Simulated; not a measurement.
# CClH2, a composed functional: a self-consistent calculation at fixed positions

Program: an electronic-structure code (development build), plane waves with its own PAW datasets. The system is an isolated atom, molecule or cluster in a periodic box.

## Input

Lengths are in Å, energies in eV and positions fractional. Keys for the starting density, mixing and convergence are left out.

```yaml
crystal:
  lattice:
    - [10.665277, 0.0, 0.0]
    - [0.0, 10.54252, 0.0]
    - [0.0, 0.0, 11.834091]
  atoms:
    - { symbol: C, position: [0.460024053, 0.474221162, 0.552473577], spin: 1.0 }
    - { symbol: Cl, position: [0.47832023, 0.484153876, 0.40701909], spin: 0.0 }
    - { symbol: H, position: [0.45583671, 0.567304308, 0.584311591], spin: 0.0 }
    - { symbol: H, position: [0.54416329, 0.432695692, 0.59298091], spin: 0.0 }
kpoints:
  mp_grid: { grid: [1, 1, 1], shift: [0.0, 0.0, 0.0] }
magnetization:
  spin_polarized: true
scf:
  occupations: { method: fermi_dirac }
hamiltonian:
  pseudopotentials: { kind: paw }
  xc: { exchange: { rpbe: 0.73, pbe: 0.27 }, correlation: pbesol }
basis:
  ecutwfc: 420
```

## Result

- Free energy: -1368.8159 eV per cell, -342.2040 eV per atom (its zero depends on the PAW datasets)
- Energy extrapolated to zero smearing: -1368.8159 eV per cell
- Valence electrons: 13
- k-points at the start of the run: 1
- Spin: collinear
- Total spin moment of the cell: about 1.0 μB

Electrons near each atom are the smooth valence density's integral over a sphere (radii in Å: C 1.06, Cl 1.28, H 0.66). The spheres may overlap, only waves up to 11 Å⁻¹ are summed, and the values aren't ionic charges. The spin moments are the program's own, from other spheres that don't overlap.

| Atom | Electrons | Spin moment, μB |
|---|---|---|
| C 1 | 4.16 | 0.15 |
| Cl 2 | 6.35 | 0.07 |
| H 3 | 0.93 | 0.01 |
| H 4 | 0.85 | 0.01 |

Long-wave Fourier components of the smooth valence density, as its integral over the cell times exp(-iG·r), in electrons:

| h k l | d, Å | Re | Im |
|---|---|---|---|
| 0 0 1 | 11.834 | -10.9 | -1.51 |
| 1 0 0 | 10.665 | -12.1 | -1.90 |
| 0 1 0 | 10.543 | -12.1 | -1.31 |
| 1 0 1 | 7.923 | 9.93 | 3.04 |
| 1 0 -1 | 7.923 | 10.3 | 0.21 |
| 0 1 1 | 7.872 | 9.98 | 2.54 |
| 0 1 -1 | 7.872 | 10.2 | -0.35 |
| 1 1 0 | 7.498 | 11.2 | 2.99 |
| 1 -1 0 | 7.498 | 11.3 | 0.56 |
| 1 1 1 | 6.333 | -9.07 | -3.82 |
| 1 1 -1 | 6.333 | -9.62 | -1.26 |
| 1 -1 1 | 6.333 | -9.41 | -1.94 |
| 1 -1 -1 | 6.333 | -9.49 | 0.94 |
| 0 0 2 | 5.917 | 5.79 | 1.79 |

This state isn't known to be the ground state.
